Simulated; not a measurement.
# Eu2S2Te, PBE with spin-orbit coupling: a self-consistent calculation at fixed positions

Program: an electronic-structure code (development build), plane waves with its own PAW datasets. The cell is a known structure type with other elements put in, at an estimated volume. It was generated, and needn't be a real material.

## Input

Lengths are in Å, energies in eV and positions fractional. Keys for the starting density, mixing and convergence are left out.

```yaml
crystal:
  lattice:
    - [4.677091, 0.0, 0.0]
    - [-2.338546, 4.050483, 0.0]
    - [0.0, 0.0, 7.806378]
  atoms:
    - { symbol: Eu, position: [0.3333, 0.6667, 0.26589], spin: 7, spin_axis: [1.0, 0.0, 0.0] }
    - { symbol: Eu, position: [0.6667, 0.3333, 0.73411], spin: 7, spin_axis: [1.0, 0.0, 0.0] }
    - { symbol: S, position: [0.3333, 0.6667, 0.63633] }
    - { symbol: S, position: [0.6667, 0.3333, 0.36367] }
    - { symbol: Te, position: [0.0, 0.0, 0.0] }
kpoints:
  mp_grid: { grid: [5, 5, 3], shift: [0.0, 0.0, 0.0] }
magnetization:
  noncollinear: true
  spin_orbit: true
scf:
  occupations: { method: fermi_dirac }
hamiltonian:
  pseudopotentials: { kind: paw_fr }
  xc: pbe
basis:
  ecutwfc: 420
```

## Result

- Free energy: -26346.3463 eV per cell, -5269.2693 eV per atom (its zero depends on the PAW datasets)
- Energy extrapolated to zero smearing: -26346.2100 eV per cell
- Valence electrons: 62
- k-points at the start of the run: 38
- Spin: spinor wavefunctions
- Total spin moment of the cell: about (12.1, 0.0, 0.0) μB

Electrons near each atom are the smooth valence density's integral over a sphere (radii in Å: Eu 1.40, S 1.32, Te 1.40). The spheres may overlap, only waves up to 11 Å⁻¹ are summed, and the values aren't ionic charges. The spin moments are the program's own, under a smooth weight round each atom that overlaps its neighbours', so an atom can show some of a neighbour's spin and they needn't add up to the total.

| Atom | Electrons | Spin moment (x, y, z), μB |
|---|---|---|
| Eu 1 | 14.68 | 6.07, 0.00, 0.00 |
| Eu 2 | 14.68 | 6.07, 0.00, 0.00 |
| S 3 | 5.34 | -0.15, 0.00, 0.00 |
| S 4 | 5.34 | -0.15, 0.00, 0.00 |
| Te 5 | 14.12 | -0.14, 0.00, 0.00 |

Long-wave Fourier components of the smooth valence density, as its integral over the cell times exp(-iG·r), in electrons:

| h k l | d, Å | Re | Im |
|---|---|---|---|
| 0 0 1 | 7.806 | 4.51 | 0.00 |
| 0 1 0 | 4.051 | -4.20 | 0.00 |
| 1 -1 0 | 4.051 | -4.21 | 0.00 |
| 1 0 0 | 4.051 | -4.20 | 0.00 |
| 0 0 2 | 3.903 | -12.5 | 0.00 |
| 0 1 1 | 3.595 | 28.7 | 0.00 |
| 0 1 -1 | 3.595 | -0.24 | 0.00 |
| 1 -1 1 | 3.595 | 28.7 | 0.00 |
| 1 -1 -1 | 3.595 | -0.23 | 0.00 |
| 1 0 1 | 3.595 | -0.24 | 0.00 |
| 1 0 -1 | 3.595 | 28.7 | 0.00 |
| 0 1 2 | 2.811 | 19.0 | 0.00 |
| 0 1 -2 | 2.811 | 17.2 | 0.00 |
| 1 -1 2 | 2.811 | 19.0 | 0.00 |

This state isn't known to be the ground state.
